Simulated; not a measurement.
# C3Mo2Ho2, PBE: a self-consistent calculation at fixed positions

Program: an electronic-structure code (development build), plane waves with its own PAW datasets. The cell is strained, with displaced atoms. It was generated, and needn't be a real material. It carries a charge of -1 e.

## Input

Lengths are in Å, energies in eV and positions fractional. Keys for the starting density, mixing and convergence are left out.

```yaml
crystal:
  lattice:
    - [0.00397, 3.392357, -0.005293]
    - [5.890417, -1.689233, 0.022044]
    - [2.09705, 0.010884, -5.335259]
  atoms:
    - { symbol: C, position: [0.75637, 0.457261, 0.745761] }
    - { symbol: C, position: [0.295638, 0.504555, 0.246863] }
    - { symbol: C, position: [0.051108, 0.982425, 0.989201] }
    - { symbol: Mo, position: [0.157314, 0.303216, 0.70769], spin: 2.0 }
    - { symbol: Mo, position: [0.884969, 0.702074, 0.323143], spin: 2.0 }
    - { symbol: Ho, position: [0.416482, 0.785027, 0.815154], spin: 4.0 }
    - { symbol: Ho, position: [0.574514, 0.193299, 0.170396], spin: 4.0 }
kpoints:
  mp_grid: { grid: [6, 4, 4], shift: [0.0, 0.0, 0.0] }
magnetization:
  spin_polarized: true
scf:
  occupations: { method: tetrahedron }
hamiltonian:
  pseudopotentials: { kind: paw }
  xc: pbe
total_charge: -1
basis:
  ecutwfc: 420
```

## Result

- Free energy: -33288.7116 eV per cell, -4755.5302 eV per atom (its zero depends on the PAW datasets)
- Valence electrons: 83
- k-points at the start of the run: 52
- Spin: collinear
- Total spin moment of the cell: about 7.1 μB

Electrons near each atom are the smooth valence density's integral over a sphere (radii in Å: C 1.06, Mo 1.40, Ho 1.40). The spheres may overlap, only waves up to 11 Å⁻¹ are summed, and the values aren't ionic charges. The spin moments are the program's own, from other spheres that don't overlap.

| Atom | Electrons | Spin moment, μB |
|---|---|---|
| C 1 | 4.08 | -0.01 |
| C 2 | 3.73 | -0.01 |
| C 3 | 4.03 | -0.01 |
| Mo 4 | 13.33 | -0.06 |
| Mo 5 | 12.94 | -0.05 |
| Ho 6 | 19.12 | 3.60 |
| Ho 7 | 19.16 | 3.67 |

Long-wave Fourier components of the smooth valence density, as the integral over the cell of the density times exp(-iG·r), in electrons:

| h k l | d, Å | Re | Im |
|---|---|---|---|
| 0 1 0 | 5.491 | -0.33 | 0.38 |
| 0 0 1 | 5.342 | 11.1 | 1.70 |
| 0 1 1 | 4.796 | 0.63 | -4.63 |
| 0 1 -1 | 3.280 | 17.0 | -0.38 |
| 1 0 0 | 3.242 | -12.3 | -2.93 |
| 1 -1 0 | 3.240 | -9.30 | -1.24 |
| 1 0 1 | 2.918 | 5.66 | -1.50 |
| 0 2 1 | 2.908 | -25.4 | -3.29 |
| 1 -1 -1 | 2.908 | 15.5 | -0.65 |
| 0 1 2 | 2.841 | -22.8 | -1.30 |
| 0 2 0 | 2.745 | -26.1 | -0.96 |
| 0 0 2 | 2.671 | -27.1 | 0.67 |
| 1 -1 1 | 2.651 | -30.3 | 0.82 |
| 1 0 -1 | 2.646 | -26.7 | -0.78 |

This state isn't known to be the ground state. An open f shell has many self-consistent states, and a run often ends in a higher one.
